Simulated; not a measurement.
# O4Tl2Al2Au, RPBE: a self-consistent calculation at fixed positions

Program: an electronic-structure code (development build), plane waves with its own PAW datasets. The cell is a crystal's, with a point defect. It was generated, and needn't be a real material.

## Input

Lengths are in Å, energies in eV and positions fractional. Keys for the starting density, mixing and convergence are left out.

```yaml
crystal:
  lattice:
    - [3.00288, 5.003513, 0.010291]
    - [-2.856436, 4.918964, -0.006947]
    - [-2.890439, 1.613127, 4.964686]
  atoms:
    - { symbol: O, position: [0.506886, 0.500687, 0.008768] }
    - { symbol: O, position: [0.012496, 0.500414, 0.993606] }
    - { symbol: O, position: [0.477588, 0.026494, 0.995692] }
    - { symbol: O, position: [0.500963, 0.011716, 0.495868] }
    - { symbol: Tl, position: [0.137439, 0.744313, 0.364774] }
    - { symbol: Tl, position: [0.883787, 0.261798, 0.625224] }
    - { symbol: Al, position: [0.385189, 0.235928, 0.1496] }
    - { symbol: Al, position: [0.627085, 0.733798, 0.867372] }
    - { symbol: Au, position: [0.128096, 0.17186, 0.997129] }
kpoints:
  mp_grid: { grid: [4, 4, 4], shift: [0.5, 0.5, 0.0] }
magnetization:
  spin_polarized: false
scf:
  occupations: { method: fermi_dirac }
  lower_state_search: "off"
hamiltonian:
  pseudopotentials: { kind: paw }
  xc: rpbe
basis:
  ecutwfc: 420
```

## Result

- Free energy: -39431.5970 eV per cell, -4381.2886 eV per atom (its zero depends on the PAW datasets)
- Energy extrapolated to zero smearing: -39431.5424 eV per cell
- Valence electrons: 75
- k-points at the start of the run: 32
- Spin: not polarised

Electrons near each atom are the smooth valence density's integral over a sphere (radii in Å: O 0.95, Tl 1.40, Al 1.40, Au 1.40). The spheres may overlap, only waves up to 11 Å⁻¹ are summed, and the values aren't ionic charges.

| Atom | Electrons |
|---|---|
| O 1 | 5.81 |
| O 2 | 6.19 |
| O 3 | 5.97 |
| O 4 | 5.77 |
| Tl 5 | 11.43 |
| Tl 6 | 11.46 |
| Al 7 | 5.22 |
| Al 8 | 3.66 |
| Au 9 | 20.04 |

Long-wave Fourier components of the smooth valence density, as its integral over the cell times exp(-iG·r), in electrons:

| h k l | d, Å | Re | Im |
|---|---|---|---|
| 0 0 1 | 4.973 | 14.9 | -0.40 |
| 1 0 0 | 4.842 | 11.4 | -12.9 |
| 0 1 1 | 4.717 | 9.30 | -13.7 |
| 1 1 0 | 4.706 | -4.16 | -15.0 |
| 1 0 -1 | 4.205 | 10.8 | -12.2 |
| 0 1 0 | 4.151 | 5.76 | -14.0 |
| 1 1 1 | 4.131 | -2.32 | -14.5 |
| 1 0 1 | 3.020 | -6.35 | -8.07 |
| 1 1 -1 | 2.980 | -17.7 | -9.21 |
| 0 1 2 | 2.978 | -8.51 | -11.0 |
| 1 -1 -1 | 2.929 | 25.6 | 1.31 |
| 2 1 0 | 2.916 | 3.88 | -5.79 |
| 1 2 1 | 2.844 | 2.63 | -2.63 |
| 1 0 -2 | 2.570 | -9.77 | -7.23 |

This state isn't known to be the ground state.
